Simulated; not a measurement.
# Sc2Si2Hf, PBE: a self-consistent calculation at fixed positions

Program: an electronic-structure code (development build), plane waves with its own PAW datasets. The cell is a known structure type with other elements put in, at an estimated volume. It was generated, and needn't be a real material.

## Input

Lengths are in Å, energies in eV and positions fractional. Keys for the starting density, mixing and convergence are left out.

```yaml
crystal:
  lattice:
    - [0.0, 4.081009, 0.0]
    - [4.081009, 0.0, 0.0]
    - [2.040504, 2.040504, -5.264938]
  atoms:
    - { symbol: Sc, position: [0.75, 0.25, 0.5] }
    - { symbol: Sc, position: [0.25, 0.75, 0.5] }
    - { symbol: Si, position: [0.375, 0.375, 0.25] }
    - { symbol: Si, position: [0.625, 0.625, 0.75] }
    - { symbol: Hf, position: [0.0, 0.0, 0.0] }
kpoints:
  mp_grid: { grid: [5, 5, 4], shift: [0.0, 0.0, 0.5] }
magnetization:
  spin_polarized: false
scf:
  occupations: { method: fermi_dirac }
  lower_state_search: "off"
hamiltonian:
  pseudopotentials: { kind: paw }
  xc: pbe
basis:
  ecutwfc: 420
```

## Result

- Free energy: -21264.3026 eV per cell, -4252.8605 eV per atom (its zero depends on the PAW datasets)
- Energy extrapolated to zero smearing: -21264.2370 eV per cell
- Valence electrons: 56
- k-points at the start of the run: 30
- Spin: not polarised

Electrons near each atom are the smooth valence density's integral over a sphere (radii in Å: Sc 1.40, Si 1.40, Hf 1.40). The spheres may overlap, only waves up to 11 Å⁻¹ are summed, and the values aren't ionic charges.

| Atom | Electrons |
|---|---|
| Sc 1 | 10.22 |
| Sc 2 | 10.22 |
| Si 3 | 3.75 |
| Si 4 | 3.75 |
| Hf 5 | 23.68 |

Long-wave Fourier components of the smooth valence density, as its integral over the cell times exp(-iG·r), in electrons:

| h k l | d, Å | Re | Im |
|---|---|---|---|
| 0 0 1 | 5.265 | 4.26 | 0.00 |
| 0 1 0 | 3.805 | 17.2 | 0.00 |
| 0 1 1 | 3.805 | 17.2 | 0.00 |
| 1 0 0 | 3.805 | 17.2 | 0.00 |
| 1 0 1 | 3.805 | 17.2 | 0.00 |
| 1 1 1 | 2.886 | 6.52 | 0.00 |
| 1 -1 0 | 2.886 | 6.52 | 0.00 |
| 0 1 2 | 2.661 | 17.0 | 0.00 |
| 0 1 -1 | 2.661 | 17.0 | 0.00 |
| 1 0 2 | 2.661 | 17.0 | 0.00 |
| 1 0 -1 | 2.661 | 17.0 | 0.00 |
| 0 0 2 | 2.632 | 25.4 | 0.00 |
| 1 1 0 | 2.530 | 26.0 | 0.00 |
| 1 1 2 | 2.530 | 26.0 | 0.00 |

This state isn't known to be the ground state.
